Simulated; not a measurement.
# PbO3ZrF3KMn, PBE: a self-consistent calculation at fixed positions

Program: an electronic-structure code (development build), plane waves with its own PAW datasets. The cell is a stack of two films. It was generated, and needn't be a real material.

## Input

Lengths are in Å, energies in eV and positions fractional. Keys for the starting density, mixing and convergence are left out.

```yaml
crystal:
  lattice:
    - [4.064277, -0.105229, 0.112789]
    - [-0.10565, 4.238072, -0.105682]
    - [0.250881, -0.234134, 9.308069]
  atoms:
    - { symbol: Pb, position: [0.308549, 0.590071, 0.323103] }
    - { symbol: O, position: [0.800691, 0.065737, 0.334039] }
    - { symbol: O, position: [0.785185, 0.55001, 0.108702] }
    - { symbol: O, position: [0.279258, 0.038358, 0.113547] }
    - { symbol: Zr, position: [0.806997, 0.072797, 0.106184] }
    - { symbol: F, position: [0.951282, 0.370668, 0.833719] }
    - { symbol: F, position: [0.448472, 0.384735, 0.603538] }
    - { symbol: F, position: [0.95697, 0.891273, 0.614042] }
    - { symbol: K, position: [0.408779, 0.889907, 0.844354] }
    - { symbol: Mn, position: [0.918662, 0.384826, 0.616688] }
kpoints:
  mp_grid: { grid: [5, 4, 2], shift: [0.5, 0.5, 0.0] }
magnetization:
  spin_polarized: false
scf:
  occupations: { method: fermi_dirac }
  lower_state_search: "off"
hamiltonian:
  pseudopotentials: { kind: paw }
  xc: pbe
basis:
  ecutwfc: 420
```

## Result

- Free energy: -25657.5835 eV per cell, -2565.7583 eV per atom (its zero depends on the PAW datasets)
- Energy extrapolated to zero smearing: -25657.4628 eV per cell
- Valence electrons: 89
- k-points at the start of the run: 20
- Spin: not polarised

Electrons near each atom are the smooth valence density's integral over a sphere (radii in Å: Pb 1.40, O 0.95, Zr 1.40, F 0.96, K 1.40, Mn 1.40). The spheres may overlap, only waves up to 11 Å⁻¹ are summed, and the values aren't ionic charges.

| Atom | Electrons |
|---|---|
| Pb 1 | 11.70 |
| O 2 | 5.51 |
| O 3 | 5.67 |
| O 4 | 5.76 |
| Zr 5 | 10.44 |
| F 6 | 6.67 |
| F 7 | 6.70 |
| F 8 | 6.66 |
| K 9 | 7.86 |
| Mn 10 | 14.35 |

Long-wave Fourier components of the smooth valence density, as its integral over the cell times exp(-iG·r), in electrons:

| h k l | d, Å | Re | Im |
|---|---|---|---|
| 0 0 1 | 9.289 | -4.28 | 0.04 |
| 0 0 2 | 4.645 | -6.92 | -19.2 |
| 0 1 0 | 4.230 | -4.41 | -8.69 |
| 1 0 0 | 4.056 | 12.2 | 7.21 |
| 0 1 -1 | 3.921 | 6.82 | 9.29 |
| 1 0 1 | 3.791 | -6.30 | 9.66 |
| 0 1 1 | 3.782 | 19.4 | -4.13 |
| 1 0 -1 | 3.647 | -2.62 | -5.94 |
| 0 1 -2 | 3.205 | 12.7 | -3.45 |
| 1 0 2 | 3.138 | 14.3 | -7.84 |
| 0 0 3 | 3.096 | 5.57 | 7.13 |
| 0 1 2 | 3.055 | -8.46 | -1.46 |
| 1 -1 0 | 3.002 | -11.7 | 9.59 |
| 1 0 -2 | 2.978 | -12.2 | 15.4 |

This state isn't known to be the ground state.
